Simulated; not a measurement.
# Cs2F5RhNa, PBEsol: a self-consistent calculation at fixed positions

Program: an electronic-structure code (development build), plane waves with its own PAW datasets. The cell is a crystal's, with a point defect. It was generated, and needn't be a real material.

## Input

Lengths are in Å, energies in eV and positions fractional. Keys for the starting density, mixing and convergence are left out.

```yaml
crystal:
  lattice:
    - [-0.001889, 4.374962, 4.52186]
    - [4.284579, 0.081045, 4.438925]
    - [4.42531, 4.432759, -0.059686]
  atoms:
    - { symbol: Cs, position: [0.258564, 0.215672, 0.254362] }
    - { symbol: Cs, position: [0.73925, 0.716234, 0.759401] }
    - { symbol: F, position: [0.754813, 0.243436, 0.212355] }
    - { symbol: F, position: [0.230577, 0.765849, 0.256717] }
    - { symbol: F, position: [0.769519, 0.222677, 0.773231] }
    - { symbol: F, position: [0.241285, 0.214486, 0.750771] }
    - { symbol: F, position: [0.722336, 0.773262, 0.24309] }
    - { symbol: Rh, position: [0.011094, 0.98145, 0.995376] }
    - { symbol: Na, position: [0.507883, 0.476213, 0.522244] }
kpoints:
  mp_grid: { grid: [4, 4, 4], shift: [0.0, 0.5, 0.5] }
magnetization:
  spin_polarized: false
scf:
  occupations: { method: gaussian, width: 0.087 }
  lower_state_search: "off"
hamiltonian:
  pseudopotentials: { kind: paw }
  xc: pbesol
total_charge: 2
basis:
  ecutwfc: 420
```

## Result

- Free energy: -23001.9341 eV per cell, -2555.7705 eV per atom (its zero depends on the PAW datasets)
- Energy extrapolated to zero smearing: -23001.9046 eV per cell
- Valence electrons: 77
- k-points at the start of the run: 32
- Spin: not polarised

Electrons near each atom are the smooth valence density's integral over a sphere (radii in Å: Cs 1.40, F 0.96, Rh 1.40, Na 1.40). The spheres may overlap, only waves up to 11 Å⁻¹ are summed, and the values aren't ionic charges.

| Atom | Electrons |
|---|---|
| Cs 1 | 6.63 |
| Cs 2 | 6.63 |
| F 3 | 6.52 |
| F 4 | 6.55 |
| F 5 | 6.58 |
| F 6 | 6.55 |
| F 7 | 6.54 |
| Rh 8 | 15.61 |
| Na 9 | 8.24 |

Long-wave Fourier components of the smooth valence density, as its integral over the cell times exp(-iG·r), in electrons:

| h k l | d, Å | Re | Im |
|---|---|---|---|
| 0 0 1 | 5.190 | 8.87 | -5.05 |
| 1 1 1 | 5.099 | 9.91 | -4.74 |
| 1 0 0 | 5.096 | 6.34 | 5.94 |
| 0 1 0 | 4.972 | 10.4 | -5.93 |
| 1 1 0 | 4.508 | 16.6 | -2.39 |
| 1 0 1 | 4.362 | 16.1 | 2.54 |
| 0 1 1 | 4.353 | 29.0 | -1.53 |
| 1 0 -1 | 3.183 | 18.9 | 1.38 |
| 2 1 1 | 3.144 | 7.57 | -0.66 |
| 1 1 2 | 3.131 | 18.9 | 1.94 |
| 0 1 -1 | 3.125 | 7.07 | 1.77 |
| 1 2 1 | 3.082 | 18.4 | 1.10 |
| 1 -1 0 | 3.033 | 17.5 | -2.88 |
| 1 1 -1 | 2.730 | 3.29 | 3.44 |

This state isn't known to be the ground state.
